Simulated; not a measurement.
# B2Sn5Rh6, r2SCAN: a self-consistent calculation at fixed positions

Program: an electronic-structure code (development build), plane waves with its own PAW datasets. The cell is strained, with displaced atoms. It was generated, and needn't be a real material.

## Input

Lengths are in Å, energies in eV and positions fractional. Keys for the starting density, mixing and convergence are left out.

```yaml
crystal:
  lattice:
    - [3.039999, 5.32719, 0.110256]
    - [-3.207306, 5.423785, -0.022873]
    - [0.11331, 0.04294, 5.549953]
  atoms:
    - { symbol: B, position: [0.997295, 0.039805, 0.507354] }
    - { symbol: Sn, position: [0.020741, 0.578228, 0.994244] }
    - { symbol: Sn, position: [0.591683, 0.396831, 0.971347] }
    - { symbol: Sn, position: [0.396699, 0.025033, 0.982675] }
    - { symbol: B, position: [0.016986, 0.976987, 0.028591] }
    - { symbol: Sn, position: [0.349073, 0.332736, 0.532515] }
    - { symbol: Sn, position: [0.665177, 0.669998, 0.491337] }
    - { symbol: Rh, position: [0.270685, 0.733183, 0.230566] }
    - { symbol: Rh, position: [0.749333, 0.001708, 0.739339] }
    - { symbol: Rh, position: [0.984478, 0.270783, 0.279853] }
    - { symbol: Rh, position: [0.235312, 0.74492, 0.746034] }
    - { symbol: Rh, position: [0.7474, 0.027357, 0.277028] }
    - { symbol: Rh, position: [0.999127, 0.250571, 0.747382] }
kpoints:
  mp_grid: { grid: [4, 4, 3], shift: [0.5, 0.5, 0.0] }
magnetization:
  spin_polarized: false
scf:
  occupations: { method: fermi_dirac }
  lower_state_search: "off"
hamiltonian:
  pseudopotentials: { kind: paw }
  xc: r2scan
basis:
  ecutwfc: 500
```

## Result

- Free energy: -68999.3931 eV per cell, -5307.6456 eV per atom (its zero depends on the PAW datasets)
- Energy extrapolated to zero smearing: -68999.3279 eV per cell
- Valence electrons: 178
- k-points at the start of the run: 24
- Spin: not polarised

Electrons near each atom are the smooth valence density's integral over a sphere (radii in Å: B 1.15, Sn 1.40, Rh 1.40). The spheres may overlap, only waves up to 11 Å⁻¹ are summed, and the values aren't ionic charges.

| Atom | Electrons |
|---|---|
| B 1 | 3.79 |
| Sn 2 | 12.69 |
| Sn 3 | 12.78 |
| Sn 4 | 12.63 |
| B 5 | 3.52 |
| Sn 6 | 12.52 |
| Sn 7 | 12.41 |
| Rh 8 | 16.88 |
| Rh 9 | 17.01 |
| Rh 10 | 16.96 |
| Rh 11 | 16.98 |
| Rh 12 | 16.92 |
| Rh 13 | 17.12 |

Long-wave Fourier components of the smooth valence density, as its integral over the cell times exp(-iG·r), in electrons:

| h k l | d, Å | Re | Im |
|---|---|---|---|
| 0 0 1 | 5.546 | 6.41 | 5.71 |
| 0 1 0 | 5.472 | 10.4 | -6.10 |
| 1 1 0 | 5.373 | 17.0 | 3.50 |
| 1 0 0 | 5.324 | 12.9 | -0.12 |
| 0 1 -1 | 3.951 | -1.54 | 0.77 |
| 1 0 1 | 3.929 | 4.55 | -7.17 |
| 1 1 1 | 3.892 | -0.95 | -0.20 |
| 0 1 1 | 3.841 | 1.43 | 3.20 |
| 1 1 -1 | 3.827 | 7.13 | 3.22 |
| 1 0 -1 | 3.759 | -1.30 | -7.29 |
| 1 2 0 | 3.150 | -12.1 | 28.3 |
| 1 -1 0 | 3.120 | -18.1 | 28.3 |
| 2 1 0 | 3.065 | -11.0 | -26.6 |
| 0 0 2 | 2.773 | -19.7 | 4.55 |

This state isn't known to be the ground state.
